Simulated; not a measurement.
# C4O10, r2SCAN: a self-consistent calculation at fixed positions

Program: an electronic-structure code (development build), plane waves with its own PAW datasets. The cell is a known structure type with other elements put in, at an estimated volume. It was generated, and needn't be a real material.

## Input

Lengths are in Å, energies in eV and positions fractional. Keys for the starting density, mixing and convergence are left out.

```yaml
crystal:
  lattice:
    - [0.0, 3.67178, 2.382246]
    - [0.0, -3.67178, 2.382246]
    - [7.381568, 0.0, -2.382246]
  atoms:
    - { symbol: C, position: [0.34417, 0.00537, 0.34954] }
    - { symbol: C, position: [0.65583, 0.99463, 0.65046] }
    - { symbol: C, position: [0.74463, 0.90583, 0.15046] }
    - { symbol: C, position: [0.75537, 0.59417, 0.84954] }
    - { symbol: O, position: [0.51308, 0.34308, 0.38796] }
    - { symbol: O, position: [0.95512, 0.12512, 0.61204] }
    - { symbol: O, position: [0.87512, 0.20512, 0.11204] }
    - { symbol: O, position: [0.09308, 0.76308, 0.88796] }
    - { symbol: O, position: [0.45859, 0.81943, 0.22682] }
    - { symbol: O, position: [0.59261, 0.23177, 0.77318] }
    - { symbol: O, position: [0.98177, 0.84261, 0.27318] }
    - { symbol: O, position: [0.56943, 0.70859, 0.72682] }
    - { symbol: O, position: [0.3566, 0.8566, 0.5] }
    - { symbol: O, position: [0.6066, 0.6066, 0.0] }
kpoints:
  mp_grid: { grid: [5, 5, 3], shift: [0.0, 0.0, 0.0] }
magnetization:
  spin_polarized: false
scf:
  occupations: { method: fermi_dirac }
  lower_state_search: "off"
hamiltonian:
  pseudopotentials: { kind: paw }
  xc: r2scan
basis:
  ecutwfc: 500
```

## Result

- Free energy: -6670.1409 eV per cell, -476.4386 eV per atom (its zero depends on the PAW datasets)
- Energy extrapolated to zero smearing: -6669.8960 eV per cell
- Valence electrons: 76
- k-points at the start of the run: 24
- Spin: not polarised

Electrons near each atom are the smooth valence density's integral over a sphere (radii in Å: C 1.06, O 0.95). The spheres may overlap, only waves up to 11 Å⁻¹ are summed, and the values aren't ionic charges.

| Atom | Electrons |
|---|---|
| C 1 | 5.48 |
| C 2 | 5.48 |
| C 3 | 5.48 |
| C 4 | 5.48 |
| O 5 | 5.76 |
| O 6 | 5.76 |
| O 7 | 5.76 |
| O 8 | 5.76 |
| O 9 | 5.94 |
| O 10 | 5.94 |
| O 11 | 5.94 |
| O 12 | 5.94 |
| O 13 | 5.91 |
| O 14 | 5.91 |

Long-wave Fourier components of the smooth valence density, as its integral over the cell times exp(-iG·r), in electrons:

| h k l | d, Å | Re | Im |
|---|---|---|---|
| 0 1 0 | 3.858 | 10.6 | 10.6 |
| 0 1 -1 | 3.858 | -10.6 | 10.6 |
| 1 0 0 | 3.858 | -10.6 | 10.6 |
| 1 0 -1 | 3.858 | 10.6 | 10.6 |
| 0 0 2 | 3.691 | -8.63 | 0.00 |
| 1 -1 1 | 3.288 | 3.26 | 0.00 |
| 1 -1 -1 | 3.288 | 3.26 | 0.00 |
| 0 1 1 | 3.103 | -6.04 | 0.27 |
| 0 1 -2 | 3.103 | 0.27 | 6.04 |
| 1 0 1 | 3.103 | 0.27 | 6.04 |
| 1 0 -2 | 3.103 | -6.04 | 0.27 |
| 1 -1 2 | 2.603 | 22.4 | 0.00 |
| 1 -1 -2 | 2.603 | -22.4 | 0.00 |
| 0 1 2 | 2.375 | -8.49 | -9.18 |

This state isn't known to be the ground state.
